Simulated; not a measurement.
# Hf4Cl16Br4Be2, r2SCAN: a self-consistent calculation at fixed positions

Program: an electronic-structure code (development build), plane waves with its own PAW datasets. The cell is a stack of two films. It was generated, and needn't be a real material.

## Input

Lengths are in Å, energies in eV and positions fractional. Keys for the starting density, mixing and convergence are left out.

```yaml
crystal:
  lattice:
    - [6.534515, -0.015568, 0.063572]
    - [-2.226101, -5.500325, -0.06702]
    - [0.205892, 0.172728, 21.099086]
  atoms:
    - { symbol: Hf, position: [0.616101, 0.046242, 0.314344] }
    - { symbol: Hf, position: [0.620212, 0.045219, 0.691136] }
    - { symbol: Hf, position: [0.621381, 0.555843, 0.062392] }
    - { symbol: Hf, position: [0.624524, 0.548138, 0.436512] }
    - { symbol: Cl, position: [0.396201, 0.805713, 0.039416] }
    - { symbol: Cl, position: [0.395709, 0.807343, 0.41605] }
    - { symbol: Cl, position: [0.848633, 0.297047, 0.039277] }
    - { symbol: Cl, position: [0.853241, 0.299727, 0.414998] }
    - { symbol: Cl, position: [0.841686, 0.805248, 0.336213] }
    - { symbol: Cl, position: [0.846044, 0.799125, 0.710745] }
    - { symbol: Cl, position: [0.394015, 0.305553, 0.336052] }
    - { symbol: Cl, position: [0.393204, 0.308877, 0.711737] }
    - { symbol: Cl, position: [0.364654, 0.823236, 0.238633] }
    - { symbol: Cl, position: [0.36668, 0.823712, 0.613815] }
    - { symbol: Cl, position: [0.875305, 0.277957, 0.241] }
    - { symbol: Cl, position: [0.877004, 0.275661, 0.615227] }
    - { symbol: Cl, position: [0.877981, 0.779546, 0.13533] }
    - { symbol: Cl, position: [0.869017, 0.776297, 0.510689] }
    - { symbol: Cl, position: [0.361298, 0.326748, 0.135049] }
    - { symbol: Cl, position: [0.371407, 0.324172, 0.512433] }
    - { symbol: Br, position: [0.16761, 0.917729, 0.953763] }
    - { symbol: Br, position: [0.804147, 0.312746, 0.903949] }
    - { symbol: Br, position: [0.023174, 0.842991, 0.791932] }
    - { symbol: Br, position: [0.386971, 0.593879, 0.845326] }
    - { symbol: Be, position: [0.872622, 0.549707, 0.98367] }
    - { symbol: Be, position: [0.097791, 0.668918, 0.873796] }
kpoints:
  mp_grid: { grid: [3, 3, 1], shift: [0.5, 0.5, 0.0] }
magnetization:
  spin_polarized: false
scf:
  occupations: { method: methfessel_paxton, width: 0.0135 }
  lower_state_search: "off"
hamiltonian:
  pseudopotentials: { kind: paw }
  xc: r2scan
basis:
  ecutwfc: 500
```

## Result

- Free energy: -91662.7438 eV per cell, -3525.4901 eV per atom (its zero depends on the PAW datasets)
- Energy extrapolated to zero smearing: -91662.7437 eV per cell
- Valence electrons: 248
- k-points at the start of the run: 5
- Spin: not polarised

Electrons near each atom are the smooth valence density's integral over a sphere (radii in Å: Hf 1.40, Cl 1.28, Br 1.40, Be 1.31). The spheres may overlap, only waves up to 11 Å⁻¹ are summed, and the values aren't ionic charges.

| Atom | Electrons |
|---|---|
| Hf 1 | 23.92 |
| Hf 2 | 23.81 |
| Hf 3 | 24.05 |
| Hf 4 | 23.92 |
| Cl 5 | 6.26 |
| Cl 6 | 6.26 |
| Cl 7 | 6.34 |
| Cl 8 | 6.26 |
| Cl 9 | 6.29 |
| Cl 10 | 6.47 |
| Cl 11 | 6.27 |
| Cl 12 | 6.19 |
| Cl 13 | 6.25 |
| Cl 14 | 6.22 |
| Cl 15 | 6.25 |
| Cl 16 | 6.22 |
| Cl 17 | 6.26 |
| Cl 18 | 6.28 |
| Cl 19 | 6.25 |
| Cl 20 | 6.25 |
| Br 21 | 6.16 |
| Br 22 | 6.18 |
| Br 23 | 6.43 |
| Br 24 | 6.12 |
| Be 25 | 2.52 |
| Be 26 | 2.10 |

Long-wave Fourier components of the smooth valence density, as its integral over the cell times exp(-iG·r), in electrons:

| h k l | d, Å | Re | Im |
|---|---|---|---|
| 0 0 1 | 21.094 | -21.2 | -22.6 |
| 0 0 2 | 10.547 | 1.19 | 3.37 |
| 0 0 3 | 7.031 | 48.2 | -48.9 |
| 1 0 0 | 6.063 | -62.8 | 62.6 |
| 1 0 1 | 5.845 | 33.0 | 2.54 |
| 1 0 -1 | 5.809 | 3.07 | -32.2 |
| 0 1 0 | 5.505 | -0.32 | 8.36 |
| 0 1 -1 | 5.348 | -17.1 | -6.67 |
| 0 1 1 | 5.305 | -16.6 | 23.6 |
| 1 0 2 | 5.284 | 0.81 | 2.34 |
| 0 0 4 | 5.274 | -2.97 | 0.22 |
| 1 0 -2 | 5.229 | 1.91 | 0.86 |
| 1 -1 0 | 5.139 | -2.33 | -5.06 |
| 1 -1 1 | 5.022 | 3.24 | -18.7 |

This state isn't known to be the ground state.
